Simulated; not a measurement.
# Rh, r2SCAN: a self-consistent calculation at fixed positions

Program: an electronic-structure code (development build), plane waves with its own PAW datasets. The system is an isolated atom, molecule or cluster in a periodic box.

## Input

Lengths are in Å, energies in eV and positions fractional. Keys for the starting density, mixing and convergence are left out.

```yaml
crystal:
  lattice:
    - [10.06106, 0.0, 0.0]
    - [0.0, 10.16286, 0.0]
    - [0.0, 0.0, 9.635898]
  atoms:
    - { symbol: Rh, position: [0.5, 0.5, 0.5], spin: 3.0 }
kpoints:
  mp_grid: { grid: [1, 1, 1], shift: [0.0, 0.0, 0.0] }
magnetization:
  spin_polarized: true
scf:
  occupations: { method: gaussian, width: 0.1793 }
hamiltonian:
  pseudopotentials: { kind: paw }
  xc: r2scan
basis:
  ecutwfc: 500
```

## Result

- Free energy: -6409.8358 eV per cell, -6409.8358 eV per atom (its zero depends on the PAW datasets)
- Energy extrapolated to zero smearing: -6409.8358 eV per cell
- Valence electrons: 17
- k-points at the start of the run: 1 (the crystal's symmetry wasn't imposed)
- Spin: collinear
- Total spin moment of the cell: about 3.0 μB

Electrons near each atom are the smooth valence density's integral over a sphere (radii in Å: Rh 1.40). The spheres may overlap, only waves up to 11 Å⁻¹ are summed, and the values aren't ionic charges. The spin moments are the program's own, from other spheres that don't overlap.

| Atom | Electrons | Spin moment, μB |
|---|---|---|
| Rh 1 | 15.59 | 3.00 |

Long-wave Fourier components of the smooth valence density, as its integral over the cell times exp(-iG·r), in electrons:

| h k l | d, Å | Re | Im |
|---|---|---|---|
| 0 1 0 | 10.163 | -16.2 | 0.00 |
| 1 0 0 | 10.061 | -16.2 | 0.00 |
| 0 0 1 | 9.636 | -16.1 | 0.00 |
| 1 1 0 | 7.150 | 15.5 | 0.00 |
| 1 -1 0 | 7.150 | 15.5 | 0.00 |
| 0 1 1 | 6.992 | 15.4 | 0.00 |
| 0 1 -1 | 6.992 | 15.4 | 0.00 |
| 1 0 1 | 6.959 | 15.4 | 0.00 |
| 1 0 -1 | 6.959 | 15.4 | 0.00 |
| 1 1 1 | 5.742 | -14.7 | 0.00 |
| 1 1 -1 | 5.742 | -14.7 | 0.00 |
| 1 -1 1 | 5.742 | -14.7 | 0.00 |
| 1 -1 -1 | 5.742 | -14.7 | 0.00 |
| 0 2 0 | 5.081 | 14.2 | 0.00 |

This state isn't known to be the ground state.
